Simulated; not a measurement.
# Sc4Pt6Ge4, r2SCAN: a self-consistent calculation at fixed positions

Program: an electronic-structure code (development build), plane waves with its own PAW datasets. The cell is a known structure type with other elements put in, at an estimated volume. It was generated, and needn't be a real material.

## Input

Lengths are in Å, energies in eV and positions fractional. Keys for the starting density, mixing and convergence are left out.

```yaml
crystal:
  lattice:
    - [6.344994, 0.0, 0.0]
    - [0.0, 8.675097, 0.0]
    - [0.0, 0.0, 4.029983]
  atoms:
    - { symbol: Sc, position: [0.391, 0.16984, 0.0] }
    - { symbol: Sc, position: [0.609, 0.83016, 0.0] }
    - { symbol: Sc, position: [0.891, 0.33016, 0.0] }
    - { symbol: Sc, position: [0.109, 0.66984, 0.0] }
    - { symbol: Pt, position: [0.19141, 0.41333, 0.5] }
    - { symbol: Pt, position: [0.80859, 0.58667, 0.5] }
    - { symbol: Pt, position: [0.69141, 0.08667, 0.5] }
    - { symbol: Pt, position: [0.30859, 0.91333, 0.5] }
    - { symbol: Pt, position: [0.0, 0.0, 0.0] }
    - { symbol: Pt, position: [0.5, 0.5, 0.0] }
    - { symbol: Ge, position: [0.0753, 0.1501, 0.5] }
    - { symbol: Ge, position: [0.9247, 0.8499, 0.5] }
    - { symbol: Ge, position: [0.5753, 0.3499, 0.5] }
    - { symbol: Ge, position: [0.4247, 0.6501, 0.5] }
kpoints:
  mp_grid: { grid: [3, 2, 5], shift: [0.5, 0.0, 0.0] }
magnetization:
  spin_polarized: false
scf:
  occupations: { method: fermi_dirac }
  lower_state_search: "off"
hamiltonian:
  pseudopotentials: { kind: paw }
  xc: r2scan
basis:
  ecutwfc: 500
```

## Result

- Free energy: -101009.4810 eV per cell, -7214.9629 eV per atom (its zero depends on the PAW datasets)
- Energy extrapolated to zero smearing: -101009.4344 eV per cell
- Valence electrons: 208
- k-points at the start of the run: 12
- Spin: not polarised

Electrons near each atom are the smooth valence density's integral over a sphere (radii in Å: Sc 1.40, Pt 1.40, Ge 1.40). The spheres may overlap, only waves up to 11 Å⁻¹ are summed, and the values aren't ionic charges.

| Atom | Electrons |
|---|---|
| Sc 1 | 9.54 |
| Sc 2 | 9.54 |
| Sc 3 | 9.54 |
| Sc 4 | 9.54 |
| Pt 5 | 17.25 |
| Pt 6 | 17.25 |
| Pt 7 | 17.25 |
| Pt 8 | 17.25 |
| Pt 9 | 17.39 |
| Pt 10 | 17.39 |
| Ge 11 | 13.74 |
| Ge 12 | 13.74 |
| Ge 13 | 13.74 |
| Ge 14 | 13.74 |

Long-wave Fourier components of the smooth valence density, as its integral over the cell times exp(-iG·r), in electrons:

| h k l | d, Å | Re | Im |
|---|---|---|---|
| 1 1 0 | 5.121 | 23.5 | 0.00 |
| 1 -1 0 | 5.121 | 23.5 | 0.00 |
| 0 2 0 | 4.338 | 22.4 | 0.00 |
| 0 0 1 | 4.030 | -40.4 | 0.00 |
| 1 2 0 | 3.581 | 7.73 | 0.00 |
| 1 -2 0 | 3.581 | -7.73 | 0.00 |
| 2 0 0 | 3.172 | 17.6 | 0.00 |
| 1 1 1 | 3.167 | 6.38 | 0.00 |
| 1 1 -1 | 3.167 | 6.38 | 0.00 |
| 1 -1 1 | 3.167 | 6.38 | 0.00 |
| 1 -1 -1 | 3.167 | 6.38 | 0.00 |
| 2 1 0 | 2.979 | -19.1 | 0.00 |
| 2 -1 0 | 2.979 | 19.1 | 0.00 |
| 0 2 1 | 2.952 | 0.41 | 0.00 |

This state isn't known to be the ground state.
